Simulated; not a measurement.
# O3ReTe, r2SCAN with spin-orbit coupling: a self-consistent calculation at fixed positions

Program: an electronic-structure code (development build), plane waves with its own PAW datasets. The cell is a known structure type with other elements put in, then strained and with its atoms displaced. It was generated, and needn't be a real material.

## Input

Lengths are in Å, energies in eV and positions fractional. Keys for the starting density, mixing and convergence are left out.

```yaml
crystal:
  lattice:
    - [4.060108, 0.05323, -0.00301]
    - [0.05323, 4.148372, 0.024923]
    - [-0.00301, 0.024923, 4.103386]
  atoms:
    - { symbol: O, position: [0.493416, 0.517743, 0.983183] }
    - { symbol: O, position: [0.021252, 0.520991, 0.499289] }
    - { symbol: O, position: [0.477232, 0.006762, 0.48517] }
    - { symbol: Re, position: [0.486166, 0.497172, 0.504655], spin: 2, spin_axis: [-0.00073, 0.00607, 0.99998] }
    - { symbol: Te, position: [0.048227, 0.995054, 0.983378] }
kpoints:
  mp_grid: { grid: [5, 4, 5], shift: [0.5, 0.5, 0.0] }
magnetization:
  noncollinear: true
  spin_orbit: true
scf:
  occupations: { method: fermi_dirac }
hamiltonian:
  pseudopotentials: { kind: paw_fr }
  xc: r2scan
basis:
  ecutwfc: 500
```

## Result

- Free energy: -19540.1540 eV per cell, -3908.0308 eV per atom (its zero depends on the PAW datasets)
- Energy extrapolated to zero smearing: -19540.1017 eV per cell
- Valence electrons: 49
- k-points at the start of the run: 100
- Spin: spinor wavefunctions
- Total spin moment of the cell: about (0.0, 0.0, 2.0) μB

Electrons near each atom are the smooth valence density's integral over a sphere (radii in Å: O 0.95, Re 1.40, Te 1.40). The spheres may overlap, only waves up to 11 Å⁻¹ are summed, and the values aren't ionic charges. The spin moments are the program's own, under a smooth weight round each atom that overlaps its neighbours', so an atom can show some of a neighbour's spin and they needn't add up to the total.

| Atom | Electrons | Spin moment (x, y, z), μB |
|---|---|---|
| O 1 | 5.66 | 0.00, 0.00, 0.19 |
| O 2 | 5.69 | 0.00, 0.00, 0.18 |
| O 3 | 5.63 | 0.00, 0.00, 0.19 |
| Re 4 | 13.85 | 0.00, 0.00, 0.85 |
| Te 5 | 13.77 | 0.00, 0.00, 0.35 |

Long-wave Fourier components of the smooth valence density, as its integral over the cell times exp(-iG·r), in electrons:

| h k l | d, Å | Re | Im |
|---|---|---|---|
| 0 1 0 | 4.147 | -3.89 | 1.19 |
| 0 0 1 | 4.103 | -3.99 | 1.56 |
| 1 0 0 | 4.059 | -4.38 | -5.94 |
| 1 1 0 | 2.939 | 12.4 | -1.18 |
| 0 1 1 | 2.935 | 12.5 | 0.38 |
| 0 1 -1 | 2.899 | 12.5 | 0.66 |
| 1 0 -1 | 2.888 | 11.6 | -1.53 |
| 1 0 1 | 2.883 | 12.1 | -0.38 |
| 1 -1 0 | 2.864 | 11.8 | -2.50 |
| 1 1 1 | 2.398 | 12.1 | -1.84 |
| 1 1 -1 | 2.381 | 11.7 | -5.20 |
| 1 -1 -1 | 2.359 | 11.6 | -3.28 |
| 1 -1 1 | 2.338 | 11.7 | 0.02 |
| 0 2 0 | 2.074 | 20.4 | -1.23 |

This state isn't known to be the ground state.
